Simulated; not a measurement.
# Bi4Se3, a composed functional: a self-consistent calculation at fixed positions

Program: an electronic-structure code (development build), plane waves with its own PAW datasets. The cell is a known structure type with other elements put in, then strained and with its atoms displaced. It was generated, and needn't be a real material.

## Input

Lengths are in Å, energies in eV and positions fractional. Keys for the starting density, mixing and convergence are left out.

```yaml
crystal:
  lattice:
    - [2.163784, 3.75286, -0.001687]
    - [-2.168272, 3.755451, 0.000601]
    - [-0.005705, -2.504743, 13.593485]
  atoms:
    - { symbol: Bi, position: [0.098913, 0.142732, 0.421744] }
    - { symbol: Bi, position: [0.867016, 0.91237, 0.584393] }
    - { symbol: Bi, position: [0.281381, 0.297249, 0.866861] }
    - { symbol: Bi, position: [0.713172, 0.731543, 0.145871] }
    - { symbol: Se, position: [0.020976, 0.002658, 0.987807] }
    - { symbol: Se, position: [0.354758, 0.524693, 0.266006] }
    - { symbol: Se, position: [0.531045, 0.584452, 0.727937] }
kpoints:
  mp_grid: { grid: [5, 5, 2], shift: [0.5, 0.5, 0.0] }
magnetization:
  spin_polarized: false
scf:
  occupations: { method: fermi_dirac }
  lower_state_search: "off"
hamiltonian:
  pseudopotentials: { kind: paw }
  xc: { exchange: { rpw86: 0.21, b88: 0.79 }, correlation: lyp }
basis:
  ecutwfc: 420
```

## Result

- Free energy: -66191.1361 eV per cell, -9455.8766 eV per atom (its zero depends on the PAW datasets)
- Energy extrapolated to zero smearing: -66191.0865 eV per cell
- Valence electrons: 108
- k-points at the start of the run: 26
- Spin: not polarised

Electrons near each atom are the smooth valence density's integral over a sphere (radii in Å: Bi 1.40, Se 1.40). The spheres may overlap, only waves up to 11 Å⁻¹ are summed, and the values aren't ionic charges.

| Atom | Electrons |
|---|---|
| Bi 1 | 12.76 |
| Bi 2 | 12.73 |
| Bi 3 | 12.64 |
| Bi 4 | 12.67 |
| Se 5 | 14.94 |
| Se 6 | 14.92 |
| Se 7 | 14.90 |

Long-wave Fourier components of the smooth valence density, as its integral over the cell times exp(-iG·r), in electrons:

| h k l | d, Å | Re | Im |
|---|---|---|---|
| 0 0 1 | 13.593 | 5.10 | 0.89 |
| 0 0 2 | 6.797 | -5.12 | 1.01 |
| 0 0 3 | 4.531 | 2.58 | 5.78 |
| 0 1 0 | 3.739 | -0.11 | 5.77 |
| 1 1 -1 | 3.738 | -4.46 | -2.86 |
| 1 0 0 | 3.734 | 2.79 | -7.48 |
| 1 1 0 | 3.692 | 15.1 | -0.44 |
| 0 1 -1 | 3.692 | -3.79 | -1.89 |
| 1 0 -1 | 3.689 | 3.44 | 0.83 |
| 0 1 1 | 3.524 | 3.96 | 3.16 |
| 1 1 -2 | 3.523 | -5.89 | -2.83 |
| 1 0 1 | 3.518 | -4.04 | -6.19 |
| 1 1 1 | 3.410 | -0.83 | 2.35 |
| 0 1 -2 | 3.409 | 12.0 | -9.38 |

This state isn't known to be the ground state.
